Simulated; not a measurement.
# Si4Tb2Co2, a composed functional: a self-consistent calculation at fixed positions

Program: an electronic-structure code (development build), plane waves with its own PAW datasets. The cell is strained, with displaced atoms. It was generated, and needn't be a real material.

## Input

Lengths are in Å, energies in eV and positions fractional. Keys for the starting density, mixing and convergence are left out.

```yaml
crystal:
  lattice:
    - [4.112041, -0.154015, -0.110924]
    - [2.3663, -8.335382, -0.170014]
    - [0.10903, -0.05589, -4.107869]
  atoms:
    - { symbol: Si, position: [0.260982, 0.483314, 0.263305] }
    - { symbol: Si, position: [0.709411, 0.511996, 0.77854] }
    - { symbol: Tb, position: [0.064866, 0.801913, 0.764819] }
    - { symbol: Tb, position: [0.92089, 0.220215, 0.258614] }
    - { symbol: Si, position: [0.453881, 0.11722, 0.726308] }
    - { symbol: Si, position: [0.539038, 0.880265, 0.239838] }
    - { symbol: Co, position: [0.662628, 0.646686, 0.214906] }
    - { symbol: Co, position: [0.327718, 0.375134, 0.703409] }
kpoints:
  mp_grid: { grid: [5, 3, 5], shift: [0.5, 0.5, 0.0] }
magnetization:
  spin_polarized: false
scf:
  occupations: { method: fermi_dirac, width: 0.0532 }
  lower_state_search: "off"
hamiltonian:
  pseudopotentials: { kind: paw }
  xc: { exchange: { rpw86: 0.15, rpbe: 0.85 }, correlation: pbe }
basis:
  ecutwfc: 420
```

## Result

- Free energy: -32747.5187 eV per cell, -4093.4398 eV per atom (its zero depends on the PAW datasets)
- Energy extrapolated to zero smearing: -32747.3344 eV per cell
- Valence electrons: 88
- k-points at the start of the run: 38
- Spin: not polarised

Electrons near each atom are the smooth valence density's integral over a sphere (radii in Å: Si 1.40, Tb 1.40, Co 1.39). The spheres may overlap, only waves up to 11 Å⁻¹ are summed, and the values aren't ionic charges.

| Atom | Electrons |
|---|---|
| Si 1 | 3.87 |
| Si 2 | 3.69 |
| Tb 3 | 16.88 |
| Tb 4 | 16.90 |
| Si 5 | 3.43 |
| Si 6 | 3.83 |
| Co 7 | 17.38 |
| Co 8 | 17.44 |

Long-wave Fourier components of the smooth valence density, as its integral over the cell times exp(-iG·r), in electrons:

| h k l | d, Å | Re | Im |
|---|---|---|---|
| 0 1 0 | 8.239 | -14.2 | 0.79 |
| 0 2 0 | 4.120 | -24.2 | 4.12 |
| 0 0 1 | 4.103 | -0.45 | -0.34 |
| 1 1 0 | 4.049 | 5.64 | -0.17 |
| 1 0 0 | 3.911 | 6.49 | 0.56 |
| 0 1 1 | 3.709 | -2.46 | 8.13 |
| 0 1 -1 | 3.637 | 4.36 | 6.88 |
| 1 2 0 | 3.408 | 9.48 | -1.37 |
| 1 -1 0 | 3.175 | 20.1 | 2.06 |
| 1 1 1 | 2.968 | -38.8 | -3.63 |
| 0 2 1 | 2.943 | -33.4 | -0.32 |
| 1 0 1 | 2.895 | 30.0 | 6.19 |
| 0 2 -1 | 2.872 | 31.1 | -10.1 |
| 1 1 -1 | 2.802 | 38.4 | -6.57 |

This state isn't known to be the ground state.
